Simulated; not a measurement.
# Lu2N6C3, r2SCAN: a self-consistent calculation at fixed positions

Program: an electronic-structure code (development build), plane waves with its own PAW datasets. The cell is disordered. It was generated, and needn't be a real material.

## Input

Lengths are in Å, energies in eV and positions fractional. Keys for the starting density, mixing and convergence are left out.

```yaml
crystal:
  lattice:
    - [5.904299, 0.390495, 0.5399]
    - [0.410589, 6.375867, -0.301831]
    - [-0.410593, 1.097126, 4.36957]
  atoms:
    - { symbol: Lu, position: [0.253647, 0.343615, 0.122132] }
    - { symbol: Lu, position: [0.762765, 0.696877, 0.68737] }
    - { symbol: "N", position: [0.973999, 0.024009, 0.321571] }
    - { symbol: "N", position: [0.541996, 0.285992, 0.633314] }
    - { symbol: "N", position: [0.860858, 0.243686, 0.807352] }
    - { symbol: "N", position: [0.037337, 0.749874, 0.167767] }
    - { symbol: "N", position: [0.473129, 0.733968, 0.182786] }
    - { symbol: "N", position: [0.406839, 0.992102, 0.844524] }
    - { symbol: C, position: [0.651035, 0.035402, 0.157408] }
    - { symbol: C, position: [0.730608, 0.354743, 0.192492] }
    - { symbol: C, position: [0.259792, 0.655449, 0.53905] }
kpoints:
  mp_grid: { grid: [3, 3, 4], shift: [0.5, 0.0, 0.5] }
magnetization:
  spin_polarized: false
scf:
  occupations: { method: fermi_dirac }
  lower_state_search: "off"
hamiltonian:
  pseudopotentials: { kind: paw }
  xc: r2scan
basis:
  ecutwfc: 500
```

## Result

- Free energy: -32521.8733 eV per cell, -2956.5339 eV per atom (its zero depends on the PAW datasets)
- Energy extrapolated to zero smearing: -32521.7655 eV per cell
- Valence electrons: 92
- k-points at the start of the run: 18
- Spin: not polarised

Electrons near each atom are the smooth valence density's integral over a sphere (radii in Å: Lu 1.40, N 1.02, C 1.06). The spheres may overlap, only waves up to 11 Å⁻¹ are summed, and the values aren't ionic charges.

| Atom | Electrons |
|---|---|
| Lu 1 | 22.45 |
| Lu 2 | 22.44 |
| N 3 | 4.29 |
| N 4 | 4.30 |
| N 5 | 4.28 |
| N 6 | 4.35 |
| N 7 | 4.32 |
| N 8 | 4.27 |
| C 9 | 3.06 |
| C 10 | 3.09 |
| C 11 | 3.07 |

Long-wave Fourier components of the smooth valence density, as the integral over the cell of the density times exp(-iG·r), in electrons:

| h k l | d, Å | Re | Im |
|---|---|---|---|
| 0 1 0 | 6.230 | -12.5 | 1.57 |
| 1 0 0 | 5.895 | -2.17 | 3.70 |
| 1 1 0 | 4.576 | -24.2 | 8.08 |
| 0 0 1 | 4.441 | 9.55 | -0.63 |
| 1 -1 0 | 4.038 | 24.2 | 2.05 |
| 0 1 1 | 3.993 | -20.6 | -16.7 |
| 1 0 -1 | 3.565 | 26.1 | -14.9 |
| 1 0 1 | 3.529 | -28.9 | -20.6 |
| 1 1 1 | 3.420 | 4.99 | -4.79 |
| 0 1 -1 | 3.329 | 15.2 | -16.0 |
| 1 -1 -1 | 3.203 | -14.9 | 9.52 |
| 0 2 0 | 3.115 | -26.1 | 4.27 |
| 1 1 -1 | 2.996 | -19.9 | 13.7 |
| 2 0 0 | 2.947 | -25.8 | 6.36 |

This state isn't known to be the ground state.
